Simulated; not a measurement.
# NSc, PBE: a self-consistent calculation at fixed positions

Program: an electronic-structure code (development build), plane waves with its own PAW datasets. The cell is a known structure type with other elements put in, then strained and with its atoms displaced. It was generated, and needn't be a real material.

## Input

Lengths are in Å, energies in eV and positions fractional. Keys for the starting density, mixing and convergence are left out.

```yaml
crystal:
  lattice:
    - [-0.082189, 2.275998, 2.363992]
    - [2.272568, -0.08536, 2.367162]
    - [2.237944, 2.244544, -0.050735]
  atoms:
    - { symbol: "N", position: [0.500739, 0.517556, 0.489068] }
    - { symbol: Sc, position: [0.071204, 0.920362, 0.989053] }
kpoints:
  mp_grid: { grid: [7, 7, 7], shift: [0.0, 0.5, 0.0] }
magnetization:
  spin_polarized: false
scf:
  occupations: { method: fermi_dirac }
  lower_state_search: "off"
hamiltonian:
  pseudopotentials: { kind: paw }
  xc: pbe
basis:
  ecutwfc: 420
```

## Result

- Free energy: -2523.3418 eV per cell, -1261.6709 eV per atom (its zero depends on the PAW datasets)
- Energy extrapolated to zero smearing: -2523.3418 eV per cell
- Valence electrons: 16
- k-points at the start of the run: 172
- Spin: not polarised

Electrons near each atom are the smooth valence density's integral over a sphere (radii in Å: N 1.02, Sc 1.40). The spheres may overlap, only waves up to 11 Å⁻¹ are summed, and the values aren't ionic charges.

| Atom | Electrons |
|---|---|
| N 1 | 4.85 |
| Sc 2 | 9.83 |

Long-wave Fourier components of the smooth valence density, as the integral over the cell of the density times exp(-iG·r), in electrons:

| h k l | d, Å | Re | Im |
|---|---|---|---|
| 0 1 0 | 2.737 | 1.91 | 3.19 |
| 1 0 0 | 2.733 | 2.02 | -2.53 |
| 0 0 1 | 2.679 | 2.56 | 0.17 |
| 1 1 1 | 2.604 | 2.48 | 0.82 |
| 1 1 0 | 2.390 | 7.87 | -0.06 |
| 1 0 1 | 2.300 | 7.13 | -1.60 |
| 0 1 1 | 2.294 | 6.67 | 2.46 |
| 0 1 -1 | 1.677 | 4.11 | 1.01 |
| 1 0 -1 | 1.673 | 3.98 | -1.56 |
| 1 -1 0 | 1.667 | 3.08 | -2.26 |
| 2 1 1 | 1.638 | 4.03 | -0.98 |
| 1 2 1 | 1.638 | 3.62 | 1.47 |
| 1 1 2 | 1.584 | 3.77 | 0.53 |
| 1 1 -1 | 1.442 | 1.31 | 0.12 |

This state isn't known to be the ground state.
